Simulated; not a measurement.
# Er2Sb2, r2SCAN: a self-consistent calculation at fixed positions

Program: an electronic-structure code (development build), plane waves with its own PAW datasets. The cell matches entry 9008629 of the Crystallography Open Database, at 0.990 times its volume per atom.

## Input

Lengths are in Å, energies in eV and positions fractional. Keys for the starting density, mixing and convergence are left out.

```yaml
crystal:
  lattice:
    - [0.0, 3.04223785, 3.04223785]
    - [3.04223785, 0.0, 3.04223785]
    - [6.08447569, 6.08447569, 0.0]
  atoms:
    - { symbol: Er, position: [0.0, 0.0, 0.0], spin: 3.0 }
    - { symbol: Er, position: [0.0, 0.0, 0.5], spin: -3.0 }
    - { symbol: Sb, position: [0.5, 0.5, 0.25] }
    - { symbol: Sb, position: [0.5, 0.5, 0.75] }
kpoints:
  mp_grid: { grid: [5, 5, 3], shift: [0.0, 0.0, 0.0] }
magnetization:
  spin_polarized: true
scf:
  occupations: { method: fermi_dirac }
hamiltonian:
  pseudopotentials: { kind: paw }
  xc: r2scan
basis:
  ecutwfc: 500
```

## Result

- Free energy: -37202.7021 eV per cell, -9300.6755 eV per atom (its zero depends on the PAW datasets)
- Energy extrapolated to zero smearing: -37202.6699 eV per cell
- Valence electrons: 74
- k-points at the start of the run: 24
- Spin: collinear
- Total spin moment of the cell: about 0.0 μB

Electrons near each atom are the smooth valence density's integral over a sphere (radii in Å: Er 1.40, Sb 1.40). The spheres may overlap, only waves up to 11 Å⁻¹ are summed, and the values aren't ionic charges. The spin moments are the program's own, from other spheres that don't overlap.

| Atom | Electrons | Spin moment, μB |
|---|---|---|
| Er 1 | 19.79 | 2.91 |
| Er 2 | 19.79 | -2.91 |
| Sb 3 | 13.38 | 0.00 |
| Sb 4 | 13.38 | 0.00 |

Long-wave Fourier components of the smooth valence density, as its integral over the cell times exp(-iG·r), in electrons:

| h k l | d, Å | Re | Im |
|---|---|---|---|
| 0 1 0 | 3.513 | 11.3 | 0.00 |
| 1 0 0 | 3.513 | 11.3 | 0.00 |
| 1 1 2 | 3.513 | 11.3 | 0.00 |
| 0 0 2 | 3.513 | 11.3 | 0.00 |
| 0 1 2 | 3.042 | 47.0 | 0.00 |
| 1 0 2 | 3.042 | 47.0 | 0.00 |
| 1 1 0 | 3.042 | 47.0 | 0.00 |
| 1 -1 0 | 2.151 | 34.6 | 0.00 |
| 1 2 2 | 2.151 | 34.6 | 0.00 |
| 2 1 2 | 2.151 | 34.6 | 0.00 |
| 0 1 -2 | 2.151 | 34.6 | 0.00 |
| 1 0 -2 | 2.151 | 34.6 | 0.00 |
| 1 1 4 | 2.151 | 34.6 | 0.00 |
| 2 0 2 | 1.835 | 7.96 | 0.00 |

This state isn't known to be the ground state. An open f shell has many self-consistent states, and a run often ends in a higher one.
